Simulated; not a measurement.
# VF3K, HSE06: a self-consistent calculation at fixed positions

Program: an electronic-structure code (development build), plane waves with its own PAW datasets. The cell is strained, with displaced atoms. It was generated, and needn't be a real material.

## Input

Lengths are in Å, energies in eV and positions fractional. Keys for the starting density, mixing and convergence are left out.

```yaml
crystal:
  lattice:
    - [4.075523, 0.037874, 0.10527]
    - [0.037874, 4.162541, -0.06511]
    - [0.10527, -0.06511, 3.960134]
  atoms:
    - { symbol: V, position: [0.539646, 0.475977, 0.501671], spin: 2.0 }
    - { symbol: F, position: [0.491507, 0.521601, 0.95356] }
    - { symbol: F, position: [0.985554, 0.505639, 0.490665] }
    - { symbol: F, position: [0.487866, 0.006324, 0.483036] }
    - { symbol: K, position: [0.042622, 0.984332, 0.002612] }
kpoints:
  mp_grid: { grid: [3, 3, 3], shift: [0, 0, 0] }
magnetization:
  spin_polarized: true
scf:
  occupations: { method: cold, width: 0.2932 }
hamiltonian:
  pseudopotentials: { kind: paw }
  xc: hse06
basis:
  ecutwfc: 420
```

## Result

The hybrid ran on the mesh above. Its free energy and density were then corrected to a 5×4×5 mesh, by adding the change that a PBE run showed between the two meshes.

- Free energy: -6879.9760 eV per cell, -1375.9952 eV per atom (its zero depends on the PAW datasets)
- Valence electrons: 43
- k-points at the start of the run: 14
- Spin: collinear
- Total spin moment of the cell: about 3.0 μB

Electrons near each atom are the smooth valence density's integral over a sphere (radii in Å: V 1.40, F 0.96, K 1.40). The spheres may overlap, only waves up to 11 Å⁻¹ are summed, and the values aren't ionic charges. The spin moments are the program's own, from other spheres that don't overlap.

| Atom | Electrons | Spin moment, μB |
|---|---|---|
| V 1 | 13.05 | 1.98 |
| F 2 | 6.84 | 0.04 |
| F 3 | 6.83 | 0.04 |
| F 4 | 6.79 | 0.03 |
| K 5 | 7.85 | 0.00 |

Long-wave Fourier components of the smooth valence density, as its integral over the cell times exp(-iG·r), in electrons:

| h k l | d, Å | Re | Im |
|---|---|---|---|
| 0 1 0 | 4.160 | -9.76 | -0.06 |
| 1 0 0 | 4.071 | -9.78 | 0.53 |
| 0 0 1 | 3.954 | -10.0 | 0.75 |
| 1 1 0 | 2.939 | 7.68 | -2.61 |
| 1 0 1 | 2.914 | 7.53 | -5.20 |
| 0 1 -1 | 2.914 | 8.10 | 4.47 |
| 1 -1 0 | 2.881 | 6.63 | -5.25 |
| 0 1 1 | 2.820 | 7.47 | 0.47 |
| 1 0 -1 | 2.764 | 7.11 | -2.14 |
| 1 -1 1 | 2.398 | 10.8 | 5.57 |
| 1 1 1 | 2.376 | 10.9 | 2.27 |
| 1 1 -1 | 2.342 | 10.6 | -2.04 |
| 1 -1 -1 | 2.265 | 10.8 | 1.24 |
| 0 2 0 | 2.080 | 21.4 | 0.68 |

This state isn't known to be the ground state. A hybrid can settle in a wrong state on a partly filled d or f shell, so these values are doubtful.
